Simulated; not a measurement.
# S6P2Hg2, a composed functional: a self-consistent calculation at fixed positions

Program: an electronic-structure code (development build), plane waves with its own PAW datasets. The cell is strained, with displaced atoms. It was generated, and needn't be a real material.

## Input

Lengths are in Å, energies in eV and positions fractional. Keys for the starting density, mixing and convergence are left out.

```yaml
crystal:
  lattice:
    - [6.094844, -0.015906, 0.041115]
    - [-2.987451, 5.340917, -0.038137]
    - [-1.830437, -1.925686, 6.365643]
  atoms:
    - { symbol: S, position: [0.051969, 0.324128, 0.18287] }
    - { symbol: S, position: [0.919477, 0.657836, 0.808501] }
    - { symbol: S, position: [0.289125, 0.24018, 0.736925] }
    - { symbol: S, position: [0.720442, 0.749801, 0.278324] }
    - { symbol: S, position: [0.507164, 0.124565, 0.276592] }
    - { symbol: S, position: [0.485979, 0.839507, 0.719122] }
    - { symbol: P, position: [0.470681, 0.450556, 0.338365] }
    - { symbol: P, position: [0.54693, 0.552791, 0.661157] }
    - { symbol: Hg, position: [0.901303, 0.263317, 0.66021] }
    - { symbol: Hg, position: [0.120951, 0.736647, 0.327911] }
kpoints:
  mp_grid: { grid: [4, 4, 3], shift: [0.5, 0.0, 0.5] }
magnetization:
  spin_polarized: false
scf:
  occupations: { method: fermi_dirac }
  lower_state_search: "off"
hamiltonian:
  pseudopotentials: { kind: paw }
  xc: { exchange: b88, correlation: lyp }
basis:
  ecutwfc: 420
```

## Result

- Free energy: -34640.2917 eV per cell, -3464.0292 eV per atom (its zero depends on the PAW datasets)
- Energy extrapolated to zero smearing: -34640.2917 eV per cell
- Valence electrons: 86
- k-points at the start of the run: 24
- Spin: not polarised

Electrons near each atom are the smooth valence density's integral over a sphere (radii in Å: S 1.32, P 1.39, Hg 1.40). The spheres may overlap, only waves up to 11 Å⁻¹ are summed, and the values aren't ionic charges.

| Atom | Electrons |
|---|---|
| S 1 | 5.39 |
| S 2 | 5.59 |
| S 3 | 5.53 |
| S 4 | 5.66 |
| S 5 | 5.40 |
| S 6 | 5.51 |
| P 7 | 5.59 |
| P 8 | 5.88 |
| Hg 9 | 18.65 |
| Hg 10 | 18.69 |

Long-wave Fourier components of the smooth valence density, as the integral over the cell of the density times exp(-iG·r), in electrons:

| h k l | d, Å | Re | Im |
|---|---|---|---|
| 0 0 1 | 6.371 | -21.1 | -0.49 |
| 1 -1 0 | 5.252 | -14.8 | 1.36 |
| 0 1 0 | 5.099 | -7.84 | 0.46 |
| 1 0 0 | 4.942 | 16.3 | -0.83 |
| 1 0 -1 | 4.862 | 8.97 | -0.55 |
| 0 1 -1 | 4.711 | -19.3 | 0.95 |
| 1 -1 -1 | 4.240 | 23.4 | -3.82 |
| 1 -1 1 | 3.888 | -8.12 | 1.05 |
| 0 1 1 | 3.511 | 20.4 | -0.46 |
| 1 0 1 | 3.354 | -16.7 | 0.29 |
| 1 0 -2 | 3.281 | -17.5 | 3.59 |
| 0 0 2 | 3.186 | -29.3 | -0.82 |
| 0 1 -2 | 3.148 | 25.8 | -2.02 |
| 1 1 -1 | 3.073 | -29.3 | 2.73 |

This state isn't known to be the ground state.
